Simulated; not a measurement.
# Ti, PBE: a self-consistent calculation at fixed positions

Program: an electronic-structure code (development build), plane waves with its own PAW datasets. The system is an isolated atom, molecule or cluster in a periodic box.

## Input

Lengths are in Å, energies in eV and positions fractional. Keys for the starting density, mixing and convergence are left out.

```yaml
crystal:
  lattice:
    - [6.256151, 0.0, 0.0]
    - [0.0, 5.361197, 0.0]
    - [0.0, 0.0, 9.526964]
  atoms:
    - { symbol: Ti, position: [0.782014, 0.511541, 0.587897] }
kpoints:
  mp_grid: { grid: [1, 1, 1], shift: [0.0, 0.0, 0.0] }
magnetization:
  spin_polarized: false
scf:
  occupations: { method: fermi_dirac }
  lower_state_search: "off"
hamiltonian:
  pseudopotentials: { kind: paw }
  xc: pbe
basis:
  ecutwfc: 420
```

## Result

- Free energy: -2494.3787 eV per cell, -2494.3787 eV per atom (its zero depends on the PAW datasets)
- Energy extrapolated to zero smearing: -2494.1357 eV per cell
- Valence electrons: 12
- k-points at the start of the run: 1
- Spin: not polarised

Electrons near each atom are the smooth valence density's integral over a sphere (radii in Å: Ti 1.40). The spheres may overlap, only waves up to 11 Å⁻¹ are summed, and the values aren't ionic charges.

| Atom | Electrons |
|---|---|
| Ti 1 | 10.22 |

Long-wave Fourier components of the smooth valence density, as its integral over the cell times exp(-iG·r), in electrons:

| h k l | d, Å | Re | Im |
|---|---|---|---|
| 0 0 1 | 9.527 | -9.51 | 5.86 |
| 1 0 0 | 6.256 | 2.03 | 9.94 |
| 0 1 0 | 5.361 | -9.51 | 0.69 |
| 1 0 1 | 5.229 | -6.59 | -7.02 |
| 1 0 -1 | 5.229 | 3.31 | -9.04 |
| 0 0 2 | 4.763 | 4.23 | -8.42 |
| 0 1 1 | 4.672 | 7.38 | -5.32 |
| 0 1 -1 | 4.672 | 8.07 | 4.20 |
| 1 1 0 | 4.071 | -2.31 | -8.22 |
| 1 -1 0 | 4.071 | -1.10 | -8.47 |
| 1 0 2 | 3.790 | 8.12 | 2.20 |
| 1 0 -2 | 3.790 | -6.61 | 5.21 |
| 1 1 1 | 3.744 | 6.03 | 5.56 |
| 1 1 -1 | 3.744 | -2.26 | 7.89 |

This state isn't known to be the ground state.
